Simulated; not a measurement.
# F6Li2Tb, PBE +U: a self-consistent calculation at fixed positions

Program: an electronic-structure code (development build), plane waves with its own PAW datasets. The cell is a known structure type with other elements put in, at an estimated volume. It was generated, and needn't be a real material.

## Input

Lengths are in Å, energies in eV and positions fractional. Keys for the starting density, mixing and convergence are left out.

```yaml
crystal:
  lattice:
    - [5.20338297, 0.0, 0.0]
    - [-2.60169199, 4.5062655, 0.0]
    - [0.0, 0.0, 4.86902926]
  atoms:
    - { symbol: F, position: [0.333, 0.0, 0.24] }
    - { symbol: F, position: [0.0, 0.333, 0.24] }
    - { symbol: F, position: [0.667, 0.667, 0.24] }
    - { symbol: F, position: [0.0, 0.667, 0.76] }
    - { symbol: F, position: [0.667, 0.0, 0.76] }
    - { symbol: F, position: [0.333, 0.333, 0.76] }
    - { symbol: Li, position: [0.3333, 0.6667, 0.5] }
    - { symbol: Li, position: [0.6667, 0.3333, 0.5] }
    - { symbol: Tb, position: [0.0, 0.0, 0.0] }
kpoints:
  mp_grid: { grid: [4, 4, 4], shift: [0.0, 0.0, 0.0] }
magnetization:
  spin_polarized: true
scf:
  occupations: { method: gaussian, width: 0.1297 }
hamiltonian:
  pseudopotentials: { kind: paw }
  xc: pbe
  hubbard:
    projectors: all-electron-ortho-atomic
    sites: [{ species: Tb, l: f, u_eff: 5.27 }]
basis:
  ecutwfc: 420
```

## Result

- Free energy: -15214.1614 eV per cell, -1690.4624 eV per atom (its zero depends on the PAW datasets)
- Energy extrapolated to zero smearing: -15214.1614 eV per cell
- Valence electrons: 67
- k-points at the start of the run: 24
- Spin: collinear
- Total spin moment of the cell: about 7.0 μB

Electrons near each atom are the smooth valence density's integral over a sphere (radii in Å: F 0.96, Li 1.40, Tb 1.40). The spheres may overlap, only waves up to 11 Å⁻¹ are summed, and the values aren't ionic charges. The spin moments are the program's own, from other spheres that don't overlap.

| Atom | Electrons | Spin moment, μB |
|---|---|---|
| F 1 | 6.72 | 0.06 |
| F 2 | 6.72 | 0.06 |
| F 3 | 6.72 | 0.06 |
| F 4 | 6.72 | 0.06 |
| F 5 | 6.72 | 0.06 |
| F 6 | 6.72 | 0.06 |
| Li 7 | 2.86 | 0.00 |
| Li 8 | 2.86 | 0.00 |
| Tb 9 | 16.96 | 6.51 |

Eigenvalues of the Hubbard occupation matrices (spin up; spin down):

- Tb 9 4f: 0.99 0.99 0.99 0.99 0.99 0.99 0.99; 0.00 0.03 0.04 0.04 0.12 0.12 0.12

Long-wave Fourier components of the smooth valence density, as the integral over the cell of the density times exp(-iG·r), in electrons:

| h k l | d, Å | Re | Im |
|---|---|---|---|
| 0 0 1 | 4.869 | 12.8 | 0.00 |
| 0 1 0 | 4.506 | 12.2 | 0.00 |
| 1 0 0 | 4.506 | 12.2 | 0.00 |
| 1 -1 0 | 4.506 | 12.2 | 0.00 |
| 0 1 1 | 3.307 | 14.0 | 0.00 |
| 0 1 -1 | 3.307 | 14.0 | 0.00 |
| 1 0 1 | 3.307 | 14.0 | 0.00 |
| 1 0 -1 | 3.307 | 14.0 | 0.00 |
| 1 -1 1 | 3.307 | 14.0 | 0.00 |
| 1 -1 -1 | 3.307 | 14.0 | 0.00 |
| 1 1 0 | 2.602 | -1.70 | 0.00 |
| 1 -2 0 | 2.602 | -1.70 | 0.00 |
| 2 -1 0 | 2.602 | -1.70 | 0.00 |
| 0 0 2 | 2.434 | -15.9 | 0.00 |

This state isn't known to be the ground state. An open f shell has many self-consistent states, and a run often ends in a higher one.
